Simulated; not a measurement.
# Cu2O6Cr2F2, PBEsol: a self-consistent calculation at fixed positions

Program: an electronic-structure code (development build), plane waves with its own PAW datasets. The cell is a known structure type with other elements put in, at an estimated volume. It was generated, and needn't be a real material.

## Input

Lengths are in Å, energies in eV and positions fractional. Keys for the starting density, mixing and convergence are left out.

```yaml
crystal:
  lattice:
    - [3.58409612, 5.40091184, 0.0]
    - [-3.61696254, 5.40091184, 0.0]
    - [0.31130644, 0.41195332, 3.67653243]
  atoms:
    - { symbol: Cu, position: [0.6478, 0.8063, 0.2875] }
    - { symbol: Cu, position: [0.3522, 0.1937, 0.7125] }
    - { symbol: O, position: [0.3049, 0.4942, 0.7178] }
    - { symbol: O, position: [0.6951, 0.5058, 0.2822] }
    - { symbol: O, position: [0.396, 0.8862, 0.6806] }
    - { symbol: O, position: [0.604, 0.1138, 0.3194] }
    - { symbol: Cr, position: [0.1629, 0.7815, 0.7345] }
    - { symbol: Cr, position: [0.8371, 0.2185, 0.2655] }
    - { symbol: O, position: [0.079, 0.8547, 0.2483] }
    - { symbol: O, position: [0.921, 0.1453, 0.7517] }
    - { symbol: F, position: [0.848, 0.7577, 0.8282] }
    - { symbol: F, position: [0.152, 0.2423, 0.1718] }
kpoints:
  mp_grid: { grid: [3, 3, 5], shift: [0.5, 0.5, 0.0] }
magnetization:
  spin_polarized: false
scf:
  occupations: { method: fermi_dirac }
  lower_state_search: "off"
hamiltonian:
  pseudopotentials: { kind: paw }
  xc: pbesol
basis:
  ecutwfc: 420
```

## Result

- Free energy: -24837.3746 eV per cell, -2069.7812 eV per atom (its zero depends on the PAW datasets)
- Energy extrapolated to zero smearing: -24837.2570 eV per cell
- Valence electrons: 116
- k-points at the start of the run: 23
- Spin: not polarised

Electrons near each atom are the smooth valence density's integral over a sphere (radii in Å: Cu 1.40, O 0.95, Cr 1.40, F 0.96). The spheres may overlap, only waves up to 11 Å⁻¹ are summed, and the values aren't ionic charges.

| Atom | Electrons |
|---|---|
| Cu 1 | 19.06 |
| Cu 2 | 19.06 |
| O 3 | 5.57 |
| O 4 | 5.57 |
| O 5 | 5.60 |
| O 6 | 5.60 |
| Cr 7 | 14.40 |
| Cr 8 | 14.40 |
| O 9 | 5.58 |
| O 10 | 5.58 |
| F 11 | 6.67 |
| F 12 | 6.67 |

Long-wave Fourier components of the smooth valence density, as its integral over the cell times exp(-iG·r), in electrons:

| h k l | d, Å | Re | Im |
|---|---|---|---|
| 0 1 0 | 6.000 | 21.6 | 0.00 |
| 1 0 0 | 5.931 | -3.36 | 0.00 |
| 1 1 0 | 5.367 | -9.63 | 0.00 |
| 0 0 1 | 3.676 | -9.66 | 0.00 |
| 1 -1 0 | 3.588 | 7.22 | 0.00 |
| 1 0 1 | 3.327 | 51.1 | 0.00 |
| 1 2 0 | 3.218 | -7.94 | 0.00 |
| 1 1 1 | 3.204 | -16.4 | 0.00 |
| 2 1 0 | 3.186 | 40.0 | 0.00 |
| 0 1 -1 | 3.147 | -4.23 | 0.00 |
| 0 1 1 | 3.123 | -2.76 | 0.00 |
| 0 2 0 | 3.000 | -41.8 | 0.00 |
| 2 0 0 | 2.966 | -19.8 | 0.00 |
| 1 0 -1 | 2.956 | -28.9 | 0.00 |

This state isn't known to be the ground state.
